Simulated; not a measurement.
# Br6Ir2, revPBE: a self-consistent calculation at fixed positions

Program: an electronic-structure code (development build), plane waves with its own PAW datasets. The cell is strained, with displaced atoms. It was generated, and needn't be a real material.

## Input

Lengths are in Å, energies in eV and positions fractional. Keys for the starting density, mixing and convergence are left out.

```yaml
crystal:
  lattice:
    - [6.465276, 0.040029, 0.022708]
    - [3.197756, -5.646015, -0.005016]
    - [2.06437, -0.004992, -6.113749]
  atoms:
    - { symbol: Br, position: [0.474747, 0.61524, 0.223224] }
    - { symbol: Br, position: [0.935351, 0.676439, 0.745787] }
    - { symbol: Br, position: [0.582843, 0.371912, 0.750836] }
    - { symbol: Br, position: [0.082609, 0.345385, 0.244197] }
    - { symbol: Ir, position: [0.167926, 0.686908, 0.986997] }
    - { symbol: Ir, position: [0.817367, 0.353021, 0.001889] }
    - { symbol: Br, position: [0.257823, 0.013879, 0.762517] }
    - { symbol: Br, position: [0.780524, 0.005919, 0.206868] }
kpoints:
  mp_grid: { grid: [4, 3, 3], shift: [0.5, 0.0, 0.5] }
magnetization:
  spin_polarized: false
scf:
  occupations: { method: fermi_dirac, width: 0.0132 }
  lower_state_search: "off"
hamiltonian:
  pseudopotentials: { kind: paw }
  xc: revpbe
basis:
  ecutwfc: 420
```

## Result

- Free energy: -40616.7898 eV per cell, -5077.0987 eV per atom (its zero depends on the PAW datasets)
- Energy extrapolated to zero smearing: -40616.7898 eV per cell
- Valence electrons: 76
- k-points at the start of the run: 18
- Spin: not polarised

Electrons near each atom are the smooth valence density's integral over a sphere (radii in Å: Br 1.40, Ir 1.40). The spheres may overlap, only waves up to 11 Å⁻¹ are summed, and the values aren't ionic charges.

| Atom | Electrons |
|---|---|
| Br 1 | 6.33 |
| Br 2 | 6.06 |
| Br 3 | 6.10 |
| Br 4 | 6.01 |
| Ir 5 | 15.76 |
| Ir 6 | 15.99 |
| Br 7 | 6.04 |
| Br 8 | 6.13 |

Long-wave Fourier components of the smooth valence density, as the integral over the cell of the density times exp(-iG·r), in electrons:

| h k l | d, Å | Re | Im |
|---|---|---|---|
| 0 0 1 | 6.121 | 32.4 | 1.33 |
| 0 1 0 | 5.666 | -16.6 | 1.18 |
| 1 0 0 | 5.424 | 13.2 | 1.72 |
| 1 1 0 | 5.363 | 16.5 | -1.59 |
| 1 0 1 | 4.769 | 14.5 | 1.33 |
| 1 1 1 | 4.745 | 14.6 | -0.71 |
| 0 1 1 | 4.170 | -13.8 | 2.26 |
| 0 1 -1 | 4.146 | -9.03 | 1.09 |
| 1 0 -1 | 3.595 | 7.39 | 0.89 |
| 1 1 -1 | 3.569 | 13.8 | -0.93 |
| 1 -1 0 | 3.236 | -17.9 | -4.30 |
| 1 2 0 | 3.197 | -23.0 | 4.50 |
| 2 1 1 | 3.173 | 19.8 | 0.19 |
| 1 -1 1 | 3.074 | -2.71 | -4.51 |

This state isn't known to be the ground state.
